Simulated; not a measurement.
# Ti2Sb2, r2SCAN: a self-consistent calculation at fixed positions

Program: an electronic-structure code (development build), plane waves with its own PAW datasets. The cell is a known structure type with other elements put in, at an estimated volume. It was generated, and needn't be a real material.

## Input

Lengths are in Å, energies in eV and positions fractional. Keys for the starting density, mixing and convergence are left out.

```yaml
crystal:
  lattice:
    - [5.71892853, 2.85946426, 2.85946426]
    - [2.85946426, 5.71892853, 2.85946426]
    - [2.85946426, 2.85946426, 5.71892853]
  atoms:
    - { symbol: Ti, position: [0.0, 0.0, 0.0], spin: 1.0 }
    - { symbol: Ti, position: [0.5, 0.5, 0.5], spin: -1.0 }
    - { symbol: Sb, position: [0.25, 0.25, 0.25] }
    - { symbol: Sb, position: [0.75, 0.75, 0.75] }
kpoints:
  mp_grid: { grid: [5, 5, 5], shift: [0.5, 0.5, 0.5] }
magnetization:
  spin_polarized: true
scf:
  occupations: { method: gaussian, width: 0.0298 }
hamiltonian:
  pseudopotentials: { kind: paw }
  xc: r2scan
basis:
  ecutwfc: 500
```

## Result

- Free energy: -18008.5567 eV per cell, -4502.1392 eV per atom (its zero depends on the PAW datasets)
- Energy extrapolated to zero smearing: -18008.5557 eV per cell
- Valence electrons: 54
- k-points at the start of the run: 63 (the crystal's symmetry wasn't imposed)
- Spin: collinear
- Total spin moment of the cell: about 0.0 μB

Electrons near each atom are the smooth valence density's integral over a sphere (radii in Å: Ti 1.40, Sb 1.40). The spheres may overlap, only waves up to 11 Å⁻¹ are summed, and the values aren't ionic charges. The spin moments are the program's own, from other spheres that don't overlap.

| Atom | Electrons | Spin moment, μB |
|---|---|---|
| Ti 1 | 10.65 | 0.84 |
| Ti 2 | 10.65 | -0.84 |
| Sb 3 | 13.32 | 0.00 |
| Sb 4 | 13.32 | 0.00 |

Long-wave Fourier components of the smooth valence density, as the integral over the cell of the density times exp(-iG·r), in electrons:

| h k l | d, Å | Re | Im |
|---|---|---|---|
| 0 1 1 | 3.302 | -3.70 | 0.00 |
| 1 1 0 | 3.302 | -3.70 | 0.00 |
| 1 0 1 | 3.302 | -3.70 | 0.00 |
| 2 2 2 | 3.302 | -3.72 | 0.00 |
| 1 2 1 | 2.860 | 30.9 | 0.00 |
| 1 1 2 | 2.860 | 30.9 | 0.00 |
| 2 1 1 | 2.860 | 30.9 | 0.00 |
| 0 1 -1 | 2.022 | 21.6 | 0.00 |
| 1 0 -1 | 2.022 | 21.6 | 0.00 |
| 1 -1 0 | 2.022 | 21.6 | 0.00 |
| 2 3 3 | 2.022 | 21.6 | 0.00 |
| 3 3 2 | 2.022 | 21.6 | 0.00 |
| 3 2 3 | 2.022 | 21.6 | 0.00 |
| 0 0 2 | 1.724 | -1.69 | 0.00 |

This state isn't known to be the ground state.
